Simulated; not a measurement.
# MnBa2TeO6, PBEsol with spin-orbit coupling: a self-consistent calculation at fixed positions

Program: an electronic-structure code (development build), plane waves with its own PAW datasets. The cell matches entry 2002143 of the Crystallography Open Database, at 1.022 times its volume per atom.

## Input

Lengths are in Å, energies in eV and positions fractional. Keys for the starting density, mixing and convergence are left out.

```yaml
crystal:
  lattice:
    - [2.929316, 1.691238, 4.781981]
    - [-2.929316, 1.691238, 4.781981]
    - [0.0, -3.382486, 4.781981]
  atoms:
    - { symbol: Mn, position: [0.0, 0.0, 0.0] }
    - { symbol: Ba, position: [0.25004, 0.25004, 0.25004] }
    - { symbol: Ba, position: [0.74996, 0.74996, 0.74996] }
    - { symbol: Te, position: [0.5, 0.5, 0.5] }
    - { symbol: O, position: [0.7347, 0.7347, 0.2654] }
    - { symbol: O, position: [0.2654, 0.7347, 0.7347] }
    - { symbol: O, position: [0.7347, 0.2654, 0.7347] }
    - { symbol: O, position: [0.7346, 0.2653, 0.2653] }
    - { symbol: O, position: [0.2653, 0.2653, 0.7346] }
    - { symbol: O, position: [0.2653, 0.7346, 0.2653] }
kpoints:
  mp_grid: { grid: [4, 4, 4], shift: [0.0, 0.0, 0.0] }
magnetization:
  noncollinear: true
  spin_orbit: true
scf:
  occupations: { method: methfessel_paxton, width: 0.2846 }
hamiltonian:
  pseudopotentials: { kind: paw_fr }
  xc: pbesol
total_charge: -1
basis:
  ecutwfc: 420
```

## Result

- Free energy: -25862.9088 eV per cell, -2586.2909 eV per atom (its zero depends on the PAW datasets)
- Energy extrapolated to zero smearing: -25862.8817 eV per cell
- Valence electrons: 88
- k-points at the start of the run: 13
- Spin: spinor wavefunctions, with every site's spin moment under 0.01 μB

Electrons near each atom are the smooth valence density's integral over a sphere (radii in Å: Mn 1.40, Ba 1.40, Te 1.40, O 0.95). The spheres may overlap, only waves up to 11 Å⁻¹ are summed, and the values aren't ionic charges.

| Atom | Electrons |
|---|---|
| Mn 1 | 14.38 |
| Ba 2 | 7.41 |
| Ba 3 | 7.41 |
| Te 4 | 15.40 |
| O 5 | 5.71 |
| O 6 | 5.71 |
| O 7 | 5.71 |
| O 8 | 5.71 |
| O 9 | 5.71 |
| O 10 | 5.71 |

Long-wave Fourier components of the smooth valence density, as its integral over the cell times exp(-iG·r), in electrons:

| h k l | d, Å | Re | Im |
|---|---|---|---|
| 0 0 1 | 4.783 | -2.74 | 0.00 |
| 0 1 0 | 4.783 | -2.74 | 0.00 |
| 1 0 0 | 4.783 | -2.74 | 0.00 |
| 1 1 1 | 4.782 | -2.70 | 0.00 |
| 0 1 1 | 4.142 | 23.4 | 0.00 |
| 1 1 0 | 4.142 | 23.4 | 0.00 |
| 1 0 1 | 4.142 | 23.4 | 0.00 |
| 0 1 -1 | 2.929 | 17.2 | 0.00 |
| 1 0 -1 | 2.929 | 17.2 | 0.00 |
| 1 -1 0 | 2.929 | 17.2 | 0.00 |
| 1 1 2 | 2.929 | 17.2 | 0.00 |
| 1 2 1 | 2.929 | 17.2 | 0.00 |
| 2 1 1 | 2.929 | 17.2 | 0.00 |
| 1 1 -1 | 2.498 | 2.15 | 0.00 |

A later search on this cell and these settings reached a state 222 meV per atom lower, so the state above isn't the ground state.
